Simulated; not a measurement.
# Ta2LuPd2, PBE: a self-consistent calculation at fixed positions

Program: an electronic-structure code (development build), plane waves with its own PAW datasets. The cell is a known structure type with other elements put in, at an estimated volume. It was generated, and needn't be a real material.

## Input

Lengths are in Å, energies in eV and positions fractional. Keys for the starting density, mixing and convergence are left out.

```yaml
crystal:
  lattice:
    - [0.0, 4.084121, 0.0]
    - [4.084121, 0.0, 0.0]
    - [2.04206, 2.04206, -4.955906]
  atoms:
    - { symbol: Ta, position: [0.37, 0.37, 0.26] }
    - { symbol: Ta, position: [0.63, 0.63, 0.74] }
    - { symbol: Lu, position: [0.0, 0.0, 0.0] }
    - { symbol: Pd, position: [0.75, 0.25, 0.5] }
    - { symbol: Pd, position: [0.25, 0.75, 0.5] }
kpoints:
  mp_grid: { grid: [5, 5, 4], shift: [0.5, 0.5, 0.5] }
magnetization:
  spin_polarized: false
scf:
  occupations: { method: fermi_dirac }
  lower_state_search: "off"
hamiltonian:
  pseudopotentials: { kind: paw }
  xc: pbe
basis:
  ecutwfc: 420
```

## Result

- Free energy: -48538.3959 eV per cell, -9707.6792 eV per atom (its zero depends on the PAW datasets)
- Energy extrapolated to zero smearing: -48538.3138 eV per cell
- Valence electrons: 87
- k-points at the start of the run: 30
- Spin: not polarised

Electrons near each atom are the smooth valence density's integral over a sphere (radii in Å: Ta 1.40, Lu 1.40, Pd 1.40). The spheres may overlap, only waves up to 11 Å⁻¹ are summed, and the values aren't ionic charges.

| Atom | Electrons |
|---|---|
| Ta 1 | 11.99 |
| Ta 2 | 11.99 |
| Lu 3 | 22.99 |
| Pd 4 | 18.20 |
| Pd 5 | 18.20 |

Long-wave Fourier components of the smooth valence density, as its integral over the cell times exp(-iG·r), in electrons:

| h k l | d, Å | Re | Im |
|---|---|---|---|
| 0 0 1 | 4.956 | -10.1 | 0.00 |
| 0 1 0 | 3.776 | 7.90 | 0.00 |
| 1 0 0 | 3.776 | 7.90 | 0.00 |
| 0 1 1 | 3.776 | 7.90 | 0.00 |
| 1 0 1 | 3.776 | 7.90 | 0.00 |
| 1 1 1 | 2.888 | 6.88 | 0.00 |
| 1 -1 0 | 2.888 | 6.87 | 0.00 |
| 0 1 -1 | 2.569 | 23.8 | 0.00 |
| 1 0 -1 | 2.569 | 23.8 | 0.00 |
| 0 1 2 | 2.569 | 23.8 | 0.00 |
| 1 0 2 | 2.569 | 23.8 | 0.00 |
| 1 1 0 | 2.495 | 34.1 | 0.00 |
| 1 1 2 | 2.495 | 34.1 | 0.00 |
| 1 -1 1 | 2.495 | 34.1 | 0.00 |

This state isn't known to be the ground state.
